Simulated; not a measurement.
# Sn4Co4Er4, PBE: a self-consistent calculation at fixed positions

Program: an electronic-structure code (development build), plane waves with its own PAW datasets. The cell is strained, with displaced atoms. It was generated, and needn't be a real material.

## Input

Lengths are in Å, energies in eV and positions fractional. Keys for the starting density, mixing and convergence are left out.

```yaml
crystal:
  lattice:
    - [7.368004, -0.181443, 0.374873]
    - [-0.114864, 4.647334, 0.078517]
    - [0.393031, 0.130035, 7.451491]
  atoms:
    - { symbol: Sn, position: [0.770013, 0.204541, 0.636867] }
    - { symbol: Sn, position: [0.723596, 0.798829, 0.13671] }
    - { symbol: Sn, position: [0.240708, 0.248132, 0.860866] }
    - { symbol: Sn, position: [0.240146, 0.702797, 0.385403] }
    - { symbol: Co, position: [0.158112, 0.269845, 0.600896] }
    - { symbol: Co, position: [0.365626, 0.77675, 0.064609] }
    - { symbol: Co, position: [0.611381, 0.266427, 0.916877] }
    - { symbol: Co, position: [0.863207, 0.764287, 0.453011] }
    - { symbol: Er, position: [0.039944, 0.273897, 0.170189] }
    - { symbol: Er, position: [0.478633, 0.711945, 0.672074] }
    - { symbol: Er, position: [0.532854, 0.213855, 0.325499] }
    - { symbol: Er, position: [0.989526, 0.632099, 0.830548] }
kpoints:
  mp_grid: { grid: [3, 4, 3], shift: [0.0, 0.5, 0.0] }
magnetization:
  spin_polarized: false
scf:
  occupations: { method: fermi_dirac }
  lower_state_search: "off"
hamiltonian:
  pseudopotentials: { kind: paw }
  xc: pbe
basis:
  ecutwfc: 420
```

## Result

- Free energy: -92944.7845 eV per cell, -7745.3987 eV per atom (its zero depends on the PAW datasets)
- Energy extrapolated to zero smearing: -92943.5884 eV per cell
- Valence electrons: 212
- k-points at the start of the run: 18
- Spin: not polarised

Electrons near each atom are the smooth valence density's integral over a sphere (radii in Å: Sn 1.40, Co 1.39, Er 1.40). The spheres may overlap, only waves up to 11 Å⁻¹ are summed, and the values aren't ionic charges.

| Atom | Electrons |
|---|---|
| Sn 1 | 12.49 |
| Sn 2 | 12.39 |
| Sn 3 | 12.89 |
| Sn 4 | 12.48 |
| Co 5 | 16.94 |
| Co 6 | 16.41 |
| Co 7 | 16.51 |
| Co 8 | 16.39 |
| Er 9 | 20.09 |
| Er 10 | 20.08 |
| Er 11 | 20.07 |
| Er 12 | 20.18 |

Long-wave Fourier components of the smooth valence density, as its integral over the cell times exp(-iG·r), in electrons:

| h k l | d, Å | Re | Im |
|---|---|---|---|
| 0 0 1 | 7.418 | -0.22 | 7.75 |
| 1 0 0 | 7.331 | -2.76 | -5.46 |
| 1 0 1 | 5.510 | 0.17 | -0.54 |
| 1 0 -1 | 4.961 | -6.41 | -6.79 |
| 0 1 0 | 4.641 | -11.4 | -5.19 |
| 1 -1 0 | 4.017 | -11.9 | 13.3 |
| 0 1 1 | 4.003 | -4.15 | -21.0 |
| 0 1 -1 | 3.868 | -2.00 | 11.0 |
| 1 1 0 | 3.832 | -17.1 | 5.83 |
| 0 0 2 | 3.709 | -7.34 | -3.87 |
| 2 0 0 | 3.665 | 16.9 | -9.90 |
| 1 -1 1 | 3.568 | -14.0 | -1.55 |
| 1 1 1 | 3.531 | 4.35 | -12.3 |
| 1 -1 -1 | 3.497 | -14.6 | -4.27 |

This state isn't known to be the ground state.
